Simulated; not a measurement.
# Pd3Tl3Nd3, r2SCAN: a self-consistent calculation at fixed positions

Program: an electronic-structure code (development build), plane waves with its own PAW datasets. The cell matches entry 1523609 of the Crystallography Open Database, at 1.020 times its volume per atom.

## Input

Lengths are in Å, energies in eV and positions fractional. Keys for the starting density, mixing and convergence are left out.

```yaml
crystal:
  lattice:
    - [3.932491, 6.811274, 0.0]
    - [-3.932491, 6.811274, 0.0]
    - [0.0, 0.0, 3.929471]
  atoms:
    - { symbol: Pd, position: [0.0, 0.0, 0.5] }
    - { symbol: Tl, position: [0.245, 0.755, 0.0] }
    - { symbol: Tl, position: [0.755, 0.0, 0.0] }
    - { symbol: Tl, position: [0.0, 0.245, 0.0] }
    - { symbol: Nd, position: [0.585, 0.415, 0.5] }
    - { symbol: Nd, position: [0.415, 0.0, 0.5] }
    - { symbol: Nd, position: [0.0, 0.585, 0.5] }
    - { symbol: Pd, position: [0.3333, 0.3334, 0.0] }
    - { symbol: Pd, position: [0.6667, 0.6666, 0.0] }
kpoints:
  mp_grid: { grid: [3, 3, 5], shift: [0.0, 0.0, 0.0] }
magnetization:
  spin_polarized: false
scf:
  occupations: { method: fermi_dirac }
  lower_state_search: standard
hamiltonian:
  pseudopotentials: { kind: paw }
  xc: r2scan
basis:
  ecutwfc: 500
```

## Result

- Free energy: -77366.3498 eV per cell, -8596.2611 eV per atom (its zero depends on the PAW datasets)
- Energy extrapolated to zero smearing: -77365.7806 eV per cell
- Valence electrons: 135
- k-points at the start of the run: 23 (the crystal's symmetry wasn't imposed)
- Spin: not polarised

Electrons near each atom are the smooth valence density's integral over a sphere (radii in Å: Pd 1.40, Tl 1.40, Nd 1.40). The spheres may overlap, only waves up to 11 Å⁻¹ are summed, and the values aren't ionic charges.

| Atom | Electrons |
|---|---|
| Pd 1 | 17.44 |
| Tl 2 | 11.45 |
| Tl 3 | 11.45 |
| Tl 4 | 11.45 |
| Nd 5 | 11.50 |
| Nd 6 | 11.50 |
| Nd 7 | 11.50 |
| Pd 8 | 17.33 |
| Pd 9 | 17.33 |

Long-wave Fourier components of the smooth valence density, as its integral over the cell times exp(-iG·r), in electrons:

| h k l | d, Å | Re | Im |
|---|---|---|---|
| 0 1 0 | 6.811 | 3.55 | 0.00 |
| 1 0 0 | 6.811 | 3.57 | 0.00 |
| 1 1 0 | 6.811 | 3.57 | 0.00 |
| 1 -1 0 | 3.933 | 22.7 | 0.78 |
| 1 2 0 | 3.933 | 22.7 | 0.78 |
| 2 1 0 | 3.933 | 22.7 | -0.78 |
| 0 0 1 | 3.929 | 14.5 | 0.00 |
| 0 2 0 | 3.406 | 6.96 | 0.00 |
| 2 0 0 | 3.406 | 6.93 | 0.00 |
| 2 2 0 | 3.406 | 6.93 | 0.00 |
| 0 1 1 | 3.404 | -11.9 | 0.00 |
| 0 1 -1 | 3.404 | -11.9 | 0.00 |
| 1 0 1 | 3.404 | -11.9 | 0.00 |
| 1 0 -1 | 3.404 | -11.9 | 0.00 |

This state isn't known to be the ground state.
